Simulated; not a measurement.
# Se4Y4F4, r2SCAN: a self-consistent calculation at fixed positions

Program: an electronic-structure code (development build), plane waves with its own PAW datasets. The cell is disordered. It was generated, and needn't be a real material.

## Input

Lengths are in Å, energies in eV and positions fractional. Keys for the starting density, mixing and convergence are left out.

```yaml
crystal:
  lattice:
    - [7.394621, 0.471475, -0.252444]
    - [-1.004418, 6.236793, 0.187462]
    - [-0.919183, 0.672563, 6.095663]
  atoms:
    - { symbol: Se, position: [0.380503, 0.151392, 0.160325] }
    - { symbol: Se, position: [0.613411, 0.860073, 0.371863] }
    - { symbol: Se, position: [0.180556, 0.888738, 0.630372] }
    - { symbol: Se, position: [0.220111, 0.524005, 0.114185] }
    - { symbol: "Y", position: [0.958939, 0.074465, 0.165222] }
    - { symbol: "Y", position: [0.74275, 0.663309, 0.867945] }
    - { symbol: "Y", position: [0.931882, 0.520387, 0.433293] }
    - { symbol: "Y", position: [0.547, 0.165591, 0.724479] }
    - { symbol: F, position: [0.306612, 0.767802, 0.355565] }
    - { symbol: F, position: [0.518129, 0.431395, 0.329575] }
    - { symbol: F, position: [0.926783, 0.094667, 0.607492] }
    - { symbol: F, position: [0.242392, 0.268809, 0.424825] }
kpoints:
  mp_grid: { grid: [3, 3, 3], shift: [0.5, 0.5, 0.5] }
magnetization:
  spin_polarized: false
scf:
  occupations: { method: cold, width: 0.0134 }
  lower_state_search: "off"
hamiltonian:
  pseudopotentials: { kind: paw }
  xc: r2scan
basis:
  ecutwfc: 500
```

## Result

- Free energy: -40589.5527 eV per cell, -3382.4627 eV per atom (its zero depends on the PAW datasets)
- Energy extrapolated to zero smearing: -40589.5526 eV per cell
- Valence electrons: 136
- k-points at the start of the run: 14
- Spin: not polarised

Electrons near each atom are the smooth valence density's integral over a sphere (radii in Å: Se 1.40, Y 1.40, F 0.96). The spheres may overlap, only waves up to 11 Å⁻¹ are summed, and the values aren't ionic charges.

| Atom | Electrons |
|---|---|
| Se 1 | 14.88 |
| Se 2 | 14.91 |
| Se 3 | 14.80 |
| Se 4 | 14.74 |
| Y 5 | 8.66 |
| Y 6 | 8.73 |
| Y 7 | 8.65 |
| Y 8 | 8.62 |
| F 9 | 6.67 |
| F 10 | 6.67 |
| F 11 | 6.65 |
| F 12 | 6.71 |

Long-wave Fourier components of the smooth valence density, as its integral over the cell times exp(-iG·r), in electrons:

| h k l | d, Å | Re | Im |
|---|---|---|---|
| 1 0 0 | 7.282 | -7.54 | -19.5 |
| 0 1 0 | 6.223 | 13.0 | 1.58 |
| 0 0 1 | 6.041 | -18.6 | -27.4 |
| 1 0 -1 | 5.070 | 12.9 | -15.2 |
| 1 -1 0 | 4.906 | 3.09 | -3.28 |
| 0 1 1 | 4.690 | -18.5 | 0.79 |
| 1 1 0 | 4.574 | -10.8 | 6.25 |
| 1 0 1 | 4.319 | -16.1 | 9.70 |
| 1 -1 -1 | 4.310 | -14.9 | 6.46 |
| 0 1 -1 | 4.050 | -7.37 | -18.0 |
| 1 1 1 | 3.656 | 1.29 | 30.3 |
| 2 0 0 | 3.641 | -9.28 | -3.23 |
| 1 1 -1 | 3.637 | -13.3 | -2.10 |
| 1 -1 1 | 3.449 | 22.4 | -3.40 |

This state isn't known to be the ground state.
